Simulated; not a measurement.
# H2GdSi2, PBE +U: a self-consistent calculation at fixed positions

Program: an electronic-structure code (development build), plane waves with its own PAW datasets. The cell is a known structure type with other elements put in, then strained and with its atoms displaced. It was generated, and needn't be a real material.

## Input

Lengths are in Å, energies in eV and positions fractional. Keys for the starting density, mixing and convergence are left out.

```yaml
crystal:
  lattice:
    - [-0.015474, 3.880918, -0.012672]
    - [3.909721, -0.015474, -0.034257]
    - [1.988391, 1.947987, -4.792911]
  atoms:
    - { symbol: H, position: [0.750142, 0.247344, 0.500902] }
    - { symbol: H, position: [0.247136, 0.759615, 0.498474] }
    - { symbol: Gd, position: [0.002782, 0.995521, 0.001809] }
    - { symbol: Si, position: [0.373036, 0.375985, 0.249544] }
    - { symbol: Si, position: [0.628606, 0.627284, 0.747836] }
kpoints:
  mp_grid: { grid: [5, 5, 4], shift: [0.0, 0.5, 0.0] }
magnetization:
  spin_polarized: true
scf:
  occupations: { method: fermi_dirac }
hamiltonian:
  pseudopotentials: { kind: paw }
  xc: pbe
  hubbard:
    projectors: all-electron-ortho-atomic
    sites: [{ species: Gd, l: f, u_eff: 3.86 }]
basis:
  ecutwfc: 420
```

## Result

- Free energy: -10633.8875 eV per cell, -2126.7775 eV per atom (its zero depends on the PAW datasets)
- Energy extrapolated to zero smearing: -10633.8562 eV per cell
- Valence electrons: 28
- k-points at the start of the run: 51
- Spin: collinear
- Total spin moment of the cell: about 7.2 μB

Electrons near each atom are the smooth valence density's integral over a sphere (radii in Å: H 0.66, Gd 1.40, Si 1.40). The spheres may overlap, only waves up to 11 Å⁻¹ are summed, and the values aren't ionic charges. The spin moments are the program's own, from other spheres that don't overlap.

| Atom | Electrons | Spin moment, μB |
|---|---|---|
| H 1 | 0.51 | -0.01 |
| H 2 | 0.51 | -0.01 |
| Gd 3 | 15.73 | 7.06 |
| Si 4 | 3.24 | -0.01 |
| Si 5 | 3.23 | -0.01 |

Eigenvalues of the Hubbard occupation matrices (spin up; spin down):

- Gd 3 4f: 1.00 1.00 1.00 1.00 1.00 1.00 1.00; 0.00 0.00 0.01 0.01 0.01 0.01 0.01

Long-wave Fourier components of the smooth valence density, as its integral over the cell times exp(-iG·r), in electrons:

| h k l | d, Å | Re | Im |
|---|---|---|---|
| 0 0 1 | 4.769 | 12.4 | -0.17 |
| 0 1 1 | 3.639 | 9.54 | 0.21 |
| 1 0 1 | 3.603 | 9.49 | -0.35 |
| 0 1 0 | 3.595 | 9.58 | 0.36 |
| 1 0 0 | 3.586 | 9.59 | -0.20 |
| 1 -1 0 | 2.765 | 9.90 | -0.46 |
| 1 1 1 | 2.743 | 9.78 | 0.00 |
| 0 1 2 | 2.488 | 9.36 | 0.05 |
| 1 0 2 | 2.467 | 9.21 | -0.34 |
| 1 0 -1 | 2.451 | 9.12 | -0.06 |
| 0 1 -1 | 2.446 | 9.05 | 0.32 |
| 1 -1 -1 | 2.400 | 9.32 | -0.25 |
| 1 1 2 | 2.395 | 9.32 | -0.11 |
| 0 0 2 | 2.384 | 8.54 | -0.20 |

This state isn't known to be the ground state.
